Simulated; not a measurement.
# Ba4Br2As4, a composed functional: a self-consistent calculation at fixed positions

Program: an electronic-structure code (development build), plane waves with its own PAW datasets. The cell is a known structure type with other elements put in, at an estimated volume, with no exact symmetry. It was generated, and needn't be a real material.

## Input

Lengths are in Å, energies in eV and positions fractional. Keys for the starting density, mixing and convergence are left out.

```yaml
crystal:
  lattice:
    - [4.57164576, 0.010166, 0.00809439]
    - [2.26654327, -8.5096706, -0.04119902]
    - [-0.01366462, -0.04027785, -7.71875668]
  atoms:
    - { symbol: Ba, position: [0.259063, 0.382121, 0.407528] }
    - { symbol: Ba, position: [0.738746, 0.602055, 0.895161] }
    - { symbol: Ba, position: [0.436384, 0.07422, 0.744025] }
    - { symbol: Ba, position: [0.501672, 0.940665, 0.234575] }
    - { symbol: Br, position: [0.075586, 0.810207, 0.566611] }
    - { symbol: Br, position: [0.913897, 0.182587, 0.08686] }
    - { symbol: As, position: [0.024466, 0.88699, 0.926699] }
    - { symbol: As, position: [0.951734, 0.124305, 0.453261] }
    - { symbol: As, position: [0.36234, 0.336138, 0.013372] }
    - { symbol: As, position: [0.726853, 0.642163, 0.457512] }
kpoints:
  mp_grid: { grid: [4, 2, 3], shift: [0.0, 0.5, 0.5] }
magnetization:
  spin_polarized: false
scf:
  occupations: { method: fermi_dirac }
  lower_state_search: "off"
hamiltonian:
  pseudopotentials: { kind: paw }
  xc: { exchange: r2scan, correlation: pbe }
basis:
  ecutwfc: 500
```

## Result

- Free energy: -48902.1379 eV per cell, -4890.2138 eV per atom (its zero depends on the PAW datasets)
- Energy extrapolated to zero smearing: -48902.0364 eV per cell
- Valence electrons: 114
- k-points at the start of the run: 12
- Spin: not polarised

Electrons near each atom are the smooth valence density's integral over a sphere (radii in Å: Ba 1.40, Br 1.40, As 1.40). The spheres may overlap, only waves up to 11 Å⁻¹ are summed, and the values aren't ionic charges.

| Atom | Electrons |
|---|---|
| Ba 1 | 7.45 |
| Ba 2 | 7.36 |
| Ba 3 | 7.46 |
| Ba 4 | 7.43 |
| Br 5 | 6.12 |
| Br 6 | 6.16 |
| As 7 | 14.13 |
| As 8 | 14.16 |
| As 9 | 14.07 |
| As 10 | 14.06 |

Long-wave Fourier components of the smooth valence density, as its integral over the cell times exp(-iG·r), in electrons:

| h k l | d, Å | Re | Im |
|---|---|---|---|
| 0 1 0 | 8.514 | 12.0 | -3.13 |
| 0 0 1 | 7.718 | -0.74 | -2.89 |
| 0 1 1 | 5.749 | -7.27 | -2.26 |
| 0 1 -1 | 5.689 | 10.5 | -9.13 |
| 1 0 0 | 4.420 | 10.5 | 2.65 |
| 1 1 0 | 4.410 | -1.45 | 1.90 |
| 0 2 0 | 4.257 | -3.10 | -2.08 |
| 0 0 2 | 3.859 | 36.4 | 21.4 |
| 1 0 -1 | 3.846 | -9.06 | -16.4 |
| 1 1 -1 | 3.830 | 8.47 | 15.9 |
| 1 1 1 | 3.828 | -2.02 | 22.2 |
| 1 0 1 | 3.826 | -4.83 | -10.6 |
| 0 2 1 | 3.744 | -0.77 | 32.2 |
| 0 2 -1 | 3.711 | 0.42 | 28.2 |

This state isn't known to be the ground state.
